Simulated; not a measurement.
# Se16Nb11Pd, r2SCAN: a self-consistent calculation at fixed positions

Program: an electronic-structure code (development build), plane waves with its own PAW datasets. The cell is a crystal's, with a point defect. It was generated, and needn't be a real material. It carries a charge of -1 e.

## Input

Lengths are in Å, energies in eV and positions fractional. Keys for the starting density, mixing and convergence are left out.

```yaml
crystal:
  lattice:
    - [0.018714, 7.219937, -0.008952]
    - [6.860521, -1.787228, 0.017338]
    - [-0.973122, 1.816879, -11.630298]
  atoms:
    - { symbol: Se, position: [0.060981, 0.490106, 0.273478] }
    - { symbol: Se, position: [0.052602, 0.983935, 0.770841] }
    - { symbol: Se, position: [0.561454, 0.500006, 0.280446] }
    - { symbol: Se, position: [0.560236, 0.000632, 0.786452] }
    - { symbol: Se, position: [0.456584, 0.02886, 0.225859] }
    - { symbol: Se, position: [0.448197, 0.50769, 0.724795] }
    - { symbol: Se, position: [0.950491, 0.023856, 0.207109] }
    - { symbol: Se, position: [0.966098, 0.518487, 0.723673] }
    - { symbol: Nb, position: [0.99742, 0.988702, 0.993217] }
    - { symbol: Pd, position: [0.019775, 0.502851, 0.503916] }
    - { symbol: Nb, position: [0.489998, 0.022293, 0.998351] }
    - { symbol: Nb, position: [0.500945, 0.493757, 0.504617] }
    - { symbol: Se, position: [0.301892, 0.287921, 0.018273] }
    - { symbol: Se, position: [0.304297, 0.758082, 0.521384] }
    - { symbol: Se, position: [0.807982, 0.288203, 0.016423] }
    - { symbol: Se, position: [0.82881, 0.796238, 0.513589] }
    - { symbol: Se, position: [0.189043, 0.206796, 0.482764] }
    - { symbol: Se, position: [0.164175, 0.69317, 0.990706] }
    - { symbol: Se, position: [0.676202, 0.228154, 0.481273] }
    - { symbol: Se, position: [0.678316, 0.730807, 0.980595] }
    - { symbol: Nb, position: [0.138926, 0.861666, 0.34904] }
    - { symbol: Nb, position: [0.123558, 0.370614, 0.833247] }
    - { symbol: Nb, position: [0.641636, 0.867526, 0.352153] }
    - { symbol: Nb, position: [0.627297, 0.360667, 0.838134] }
    - { symbol: Nb, position: [0.383943, 0.663878, 0.153661] }
    - { symbol: Nb, position: [0.372034, 0.147306, 0.656107] }
    - { symbol: Nb, position: [0.848112, 0.632953, 0.141374] }
    - { symbol: Nb, position: [0.872859, 0.150549, 0.663277] }
kpoints:
  mp_grid: { grid: [3, 3, 2], shift: [0.5, 0.0, 0.0] }
magnetization:
  spin_polarized: false
scf:
  occupations: { method: fermi_dirac, width: 0.0352 }
  lower_state_search: "off"
hamiltonian:
  pseudopotentials: { kind: paw }
  xc: r2scan
total_charge: -1
basis:
  ecutwfc: 500
```

## Result

- Free energy: -144844.9346 eV per cell, -5173.0334 eV per atom (its zero depends on the PAW datasets)
- Energy extrapolated to zero smearing: -144844.8892 eV per cell
- Valence electrons: 418
- k-points at the start of the run: 10
- Spin: not polarised

Electrons near each atom are the smooth valence density's integral over a sphere (radii in Å: Se 1.40, Nb 1.40, Pd 1.40). The spheres may overlap, only waves up to 11 Å⁻¹ are summed, and the values aren't ionic charges.

| Atom | Electrons |
|---|---|
| Se 1 | 15.18 |
| Se 2 | 15.34 |
| Se 3 | 15.35 |
| Se 4 | 15.41 |
| Se 5 | 15.27 |
| Se 6 | 15.45 |
| Se 7 | 15.22 |
| Se 8 | 15.43 |
| Nb 9 | 11.41 |
| Pd 10 | 17.42 |
| Nb 11 | 11.41 |
| Nb 12 | 11.40 |
| Se 13 | 15.23 |
| Se 14 | 15.28 |
| Se 15 | 15.26 |
| Se 16 | 15.20 |
| Se 17 | 15.23 |
| Se 18 | 15.28 |
| Se 19 | 15.24 |
| Se 20 | 15.31 |
| Nb 21 | 11.22 |
| Nb 22 | 11.48 |
| Nb 23 | 11.25 |
| Nb 24 | 11.41 |
| Nb 25 | 11.33 |
| Nb 26 | 11.36 |
| Nb 27 | 11.35 |
| Nb 28 | 11.37 |

Long-wave Fourier components of the smooth valence density, as the integral over the cell of the density times exp(-iG·r), in electrons:

| h k l | d, Å | Re | Im |
|---|---|---|---|
| 0 0 1 | 11.626 | -3.63 | 3.35 |
| 1 0 0 | 6.932 | 6.82 | -1.90 |
| 0 1 0 | 6.840 | -8.74 | -3.10 |
| 1 0 1 | 6.326 | -2.22 | 9.79 |
| 0 1 -1 | 6.130 | -20.3 | 2.31 |
| 0 0 2 | 5.813 | 21.0 | -3.00 |
| 0 1 1 | 5.685 | 47.7 | -2.36 |
| 1 0 -1 | 5.641 | -6.10 | 2.52 |
| 1 -1 0 | 5.568 | -5.71 | 0.05 |
| 1 -1 1 | 5.402 | 3.37 | 0.23 |
| 1 0 2 | 4.769 | 4.06 | -6.44 |
| 1 -1 -1 | 4.712 | 3.43 | 1.69 |
| 0 1 -2 | 4.630 | -5.52 | 2.60 |
| 1 -1 2 | 4.424 | -1.93 | -4.71 |

This state isn't known to be the ground state.
